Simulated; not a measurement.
# Cr3Si6, a composed functional: a self-consistent calculation at fixed positions

Program: an electronic-structure code (development build), plane waves with its own PAW datasets. The cell matches entry 1010033 of the Crystallography Open Database, at 0.971 times its volume per atom.

## Input

Lengths are in Å, energies in eV and positions fractional. Keys for the starting density, mixing and convergence are left out.

```yaml
crystal:
  lattice:
    - [2.189027, 3.791501, 0.0]
    - [-2.189027, 3.791501, 0.0]
    - [0.0, 0.0, 6.287882]
  atoms:
    - { symbol: Cr, position: [0.5, 0.0, 0.8333] }
    - { symbol: Cr, position: [0.0, 0.5, 0.16663] }
    - { symbol: Cr, position: [0.5, 0.5, 0.49997] }
    - { symbol: Si, position: [0.1667, 0.6666, 0.8333] }
    - { symbol: Si, position: [0.3334, 0.8333, 0.16663] }
    - { symbol: Si, position: [0.1667, 0.1667, 0.49997] }
    - { symbol: Si, position: [0.8333, 0.3334, 0.8333] }
    - { symbol: Si, position: [0.6666, 0.1667, 0.16663] }
    - { symbol: Si, position: [0.8333, 0.8333, 0.49997] }
kpoints:
  mp_grid: { grid: [3, 3, 2], shift: [0, 0, 0] }
magnetization:
  spin_polarized: false
scf:
  occupations: { method: fermi_dirac }
hamiltonian:
  pseudopotentials: { kind: paw }
  xc:
    exchange: pbe
    correlation: pbe
    exx: { coeff: 0.409, omega: 0.313 }
basis:
  ecutwfc: 420
```

## Result

The hybrid ran on the mesh above. Its free energy and density were then corrected to a 5×5×3 mesh, by adding the change that a PBE run showed between the two meshes.

- Free energy: -13946.7279 eV per cell, -1549.6364 eV per atom (its zero depends on the PAW datasets)
- Valence electrons: 66
- k-points at the start of the run: 6
- Spin: not polarised

Electrons near each atom are the smooth valence density's integral over a sphere (radii in Å: Cr 1.40, Si 1.40). The spheres may overlap, only waves up to 11 Å⁻¹ are summed, and the values aren't ionic charges.

| Atom | Electrons |
|---|---|
| Cr 1 | 14.13 |
| Cr 2 | 14.13 |
| Cr 3 | 14.13 |
| Si 4 | 4.00 |
| Si 5 | 4.00 |
| Si 6 | 4.00 |
| Si 7 | 4.00 |
| Si 8 | 4.00 |
| Si 9 | 4.00 |

Long-wave Fourier components of the smooth valence density, as its integral over the cell times exp(-iG·r), in electrons:

| h k l | d, Å | Re | Im |
|---|---|---|---|
| 0 1 0 | 3.792 | -8.96 | 0.00 |
| 1 0 0 | 3.792 | -8.96 | 0.00 |
| 1 1 0 | 3.792 | -8.96 | 0.00 |
| 0 1 1 | 3.247 | 8.64 | 15.0 |
| 0 1 -1 | 3.247 | 8.64 | -15.0 |
| 1 0 1 | 3.247 | 8.65 | -15.0 |
| 1 0 -1 | 3.247 | 8.65 | 15.0 |
| 1 1 1 | 3.247 | -17.3 | 0.00 |
| 1 1 -1 | 3.247 | -17.3 | 0.00 |
| 0 1 2 | 2.420 | -7.53 | 13.0 |
| 0 1 -2 | 2.420 | -7.53 | -13.0 |
| 1 0 2 | 2.420 | -7.53 | -13.0 |
| 1 0 -2 | 2.420 | -7.53 | 13.0 |
| 1 1 2 | 2.420 | 15.1 | 0.01 |

This state isn't known to be the ground state.
